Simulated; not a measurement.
# Fe2BaPPb, a composed functional: a self-consistent calculation at fixed positions

Program: an electronic-structure code (development build), plane waves with its own PAW datasets. The cell is a crystal's, with a point defect. It was generated, and needn't be a real material.

## Input

Lengths are in Å, energies in eV and positions fractional. Keys for the starting density, mixing and convergence are left out.

```yaml
crystal:
  lattice:
    - [0.012246, 4.053133, 0.009535]
    - [4.052484, 0.012246, -0.003981]
    - [2.038815, 2.017242, -6.600997]
  atoms:
    - { symbol: Fe, position: [0.736654, 0.261142, 0.505228] }
    - { symbol: Fe, position: [0.236814, 0.753977, 0.509355] }
    - { symbol: Ba, position: [0.995915, 0.998669, 0.994234] }
    - { symbol: P, position: [0.326001, 0.342165, 0.309028] }
    - { symbol: Pb, position: [0.660315, 0.662044, 0.690665] }
kpoints:
  mp_grid: { grid: [3, 3, 2], shift: [0, 0, 0] }
magnetization:
  spin_polarized: false
scf:
  occupations: { method: fermi_dirac }
hamiltonian:
  pseudopotentials: { kind: paw }
  xc:
    exchange: pbe
    correlation: pbe
    exx: { coeff: 0.232, omega: 0.267 }
basis:
  ecutwfc: 420
```

## Result

The hybrid ran on the mesh above. Its free energy and density were then corrected to a 5×5×3 mesh, by adding the change that a PBE run showed between the two meshes.

- Free energy: -27574.6508 eV per cell, -5514.9302 eV per atom (its zero depends on the PAW datasets)
- Valence electrons: 61
- k-points at the start of the run: 10
- Spin: not polarised

Electrons near each atom are the smooth valence density's integral over a sphere (radii in Å: Fe 1.40, Ba 1.40, P 1.39, Pb 1.40). The spheres may overlap, only waves up to 11 Å⁻¹ are summed, and the values aren't ionic charges.

| Atom | Electrons |
|---|---|
| Fe 1 | 16.00 |
| Fe 2 | 16.02 |
| Ba 3 | 7.36 |
| P 4 | 4.54 |
| Pb 5 | 12.65 |

Long-wave Fourier components of the smooth valence density, as its integral over the cell times exp(-iG·r), in electrons:

| h k l | d, Å | Re | Im |
|---|---|---|---|
| 0 0 1 | 6.604 | -28.0 | 9.08 |
| 1 0 0 | 3.880 | -1.33 | 5.64 |
| 0 1 1 | 3.876 | -2.05 | -5.08 |
| 0 1 0 | 3.872 | -2.07 | 5.79 |
| 1 0 1 | 3.870 | -2.09 | -5.20 |
| 0 0 2 | 3.302 | 20.2 | -6.13 |
| 1 0 -1 | 2.989 | 12.1 | 1.13 |
| 0 1 2 | 2.985 | 12.2 | -1.30 |
| 0 1 -1 | 2.979 | 13.1 | 0.86 |
| 1 0 2 | 2.975 | 11.4 | -0.98 |
| 1 1 1 | 2.874 | -10.4 | 0.11 |
| 1 -1 0 | 2.857 | -10.3 | -2.62 |
| 1 1 0 | 2.637 | 20.4 | -3.86 |
| 1 1 2 | 2.634 | 21.6 | 4.05 |

This state isn't known to be the ground state.
